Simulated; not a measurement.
# Cs2NaAlF6, r2SCAN: a self-consistent calculation at fixed positions

Program: an electronic-structure code (development build), plane waves with its own PAW datasets. The cell is a known structure type with other elements put in, at an estimated volume. It was generated, and needn't be a real material.

## Input

Lengths are in Å, energies in eV and positions fractional. Keys for the starting density, mixing and convergence are left out.

```yaml
crystal:
  lattice:
    - [0.0, 4.139798, 4.139798]
    - [4.139798, 0.0, 4.139798]
    - [4.139798, 4.139798, 0.0]
  atoms:
    - { symbol: Cs, position: [0.25, 0.25, 0.25] }
    - { symbol: Cs, position: [0.75, 0.75, 0.75] }
    - { symbol: Na, position: [0.5, 0.5, 0.5] }
    - { symbol: Al, position: [0.0, 0.0, 0.0] }
    - { symbol: F, position: [0.7775, 0.2225, 0.2225] }
    - { symbol: F, position: [0.2225, 0.7775, 0.2225] }
    - { symbol: F, position: [0.2225, 0.7775, 0.7775] }
    - { symbol: F, position: [0.7775, 0.2225, 0.7775] }
    - { symbol: F, position: [0.2225, 0.2225, 0.7775] }
    - { symbol: F, position: [0.7775, 0.7775, 0.2225] }
kpoints:
  mp_grid: { grid: [4, 4, 4], shift: [0.0, 0.0, 0.0] }
magnetization:
  spin_polarized: false
scf:
  occupations: { method: fermi_dirac }
  lower_state_search: "off"
hamiltonian:
  pseudopotentials: { kind: paw }
  xc: r2scan
basis:
  ecutwfc: 500
```

## Result

- Free energy: -18275.9066 eV per cell, -1827.5907 eV per atom (its zero depends on the PAW datasets)
- Energy extrapolated to zero smearing: -18275.9066 eV per cell
- Valence electrons: 72
- k-points at the start of the run: 8
- Spin: not polarised

Electrons near each atom are the smooth valence density's integral over a sphere (radii in Å: Cs 1.40, Na 1.40, Al 1.40, F 0.96). The spheres may overlap, only waves up to 11 Å⁻¹ are summed, and the values aren't ionic charges.

| Atom | Electrons |
|---|---|
| Cs 1 | 6.76 |
| Cs 2 | 6.76 |
| Na 3 | 8.41 |
| Al 4 | 4.19 |
| F 5 | 6.80 |
| F 6 | 6.80 |
| F 7 | 6.80 |
| F 8 | 6.80 |
| F 9 | 6.80 |
| F 10 | 6.80 |

Long-wave Fourier components of the smooth valence density, as its integral over the cell times exp(-iG·r), in electrons:

| h k l | d, Å | Re | Im |
|---|---|---|---|
| 0 0 1 | 4.780 | 0.31 | 0.00 |
| 0 1 0 | 4.780 | 0.31 | 0.00 |
| 1 0 0 | 4.780 | 0.31 | 0.00 |
| 1 1 1 | 4.780 | 0.31 | 0.00 |
| 0 1 1 | 4.140 | 11.9 | 0.00 |
| 1 0 1 | 4.140 | 11.9 | 0.00 |
| 1 1 0 | 4.140 | 11.9 | 0.00 |
| 0 1 -1 | 2.927 | 2.97 | 0.00 |
| 1 0 -1 | 2.927 | 2.97 | 0.00 |
| 1 1 2 | 2.927 | 2.97 | 0.00 |
| 1 2 1 | 2.927 | 2.97 | 0.00 |
| 1 -1 0 | 2.927 | 2.97 | 0.00 |
| 2 1 1 | 2.927 | 2.97 | 0.00 |
| 0 1 2 | 2.496 | -7.53 | 0.00 |

This state isn't known to be the ground state.
